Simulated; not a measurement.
# BaCrGeH, r2SCAN: a self-consistent calculation at fixed positions

Program: an electronic-structure code (development build), plane waves with its own PAW datasets. The cell is a known structure type with other elements put in, then strained and with its atoms displaced. It was generated, and needn't be a real material.

## Input

Lengths are in Å, energies in eV and positions fractional. Keys for the starting density, mixing and convergence are left out.

```yaml
crystal:
  lattice:
    - [2.136536, 3.725497, 0.010013]
    - [-2.098706, 3.703656, -0.003524]
    - [0.016252, 0.004497, 5.171319]
  atoms:
    - { symbol: Ba, position: [0.998924, 0.971036, 0.019992] }
    - { symbol: Cr, position: [0.685115, 0.654723, 0.528355] }
    - { symbol: Ge, position: [0.30232, 0.356656, 0.460539] }
    - { symbol: H, position: [0.663254, 0.681979, 0.853728] }
kpoints:
  mp_grid: { grid: [5, 5, 4], shift: [0.0, 0.5, 0.0] }
magnetization:
  spin_polarized: false
scf:
  occupations: { method: gaussian, width: 0.2494 }
  lower_state_search: "off"
hamiltonian:
  pseudopotentials: { kind: paw }
  xc: r2scan
basis:
  ecutwfc: 500
```

## Result

- Free energy: -13665.4653 eV per cell, -3416.3663 eV per atom (its zero depends on the PAW datasets)
- Energy extrapolated to zero smearing: -13665.3781 eV per cell
- Valence electrons: 39
- k-points at the start of the run: 51
- Spin: not polarised

Electrons near each atom are the smooth valence density's integral over a sphere (radii in Å: Ba 1.40, Cr 1.40, Ge 1.40, H 0.66). The spheres may overlap, only waves up to 11 Å⁻¹ are summed, and the values aren't ionic charges.

| Atom | Electrons |
|---|---|
| Ba 1 | 7.40 |
| Cr 2 | 13.38 |
| Ge 3 | 13.18 |
| H 4 | 0.71 |

Long-wave Fourier components of the smooth valence density, as its integral over the cell times exp(-iG·r), in electrons:

| h k l | d, Å | Re | Im |
|---|---|---|---|
| 0 0 1 | 5.171 | -16.6 | -0.94 |
| 1 1 0 | 3.714 | -7.35 | 0.38 |
| 1 0 0 | 3.696 | -3.33 | 0.21 |
| 0 1 0 | 3.663 | -8.38 | 1.85 |
| 1 1 1 | 3.019 | 17.2 | -0.31 |
| 1 0 1 | 3.016 | 5.55 | 0.25 |
| 1 1 -1 | 3.014 | 9.15 | 0.48 |
| 1 0 -1 | 2.998 | 14.1 | 1.56 |
| 0 1 -1 | 2.996 | 17.9 | 0.99 |
| 0 1 1 | 2.983 | 10.4 | 0.67 |
| 0 0 2 | 2.586 | 17.7 | 1.45 |
| 2 1 0 | 2.147 | 16.2 | 0.97 |
| 1 2 0 | 2.128 | 16.3 | -0.13 |
| 1 0 2 | 2.125 | 1.84 | -1.20 |

This state isn't known to be the ground state.
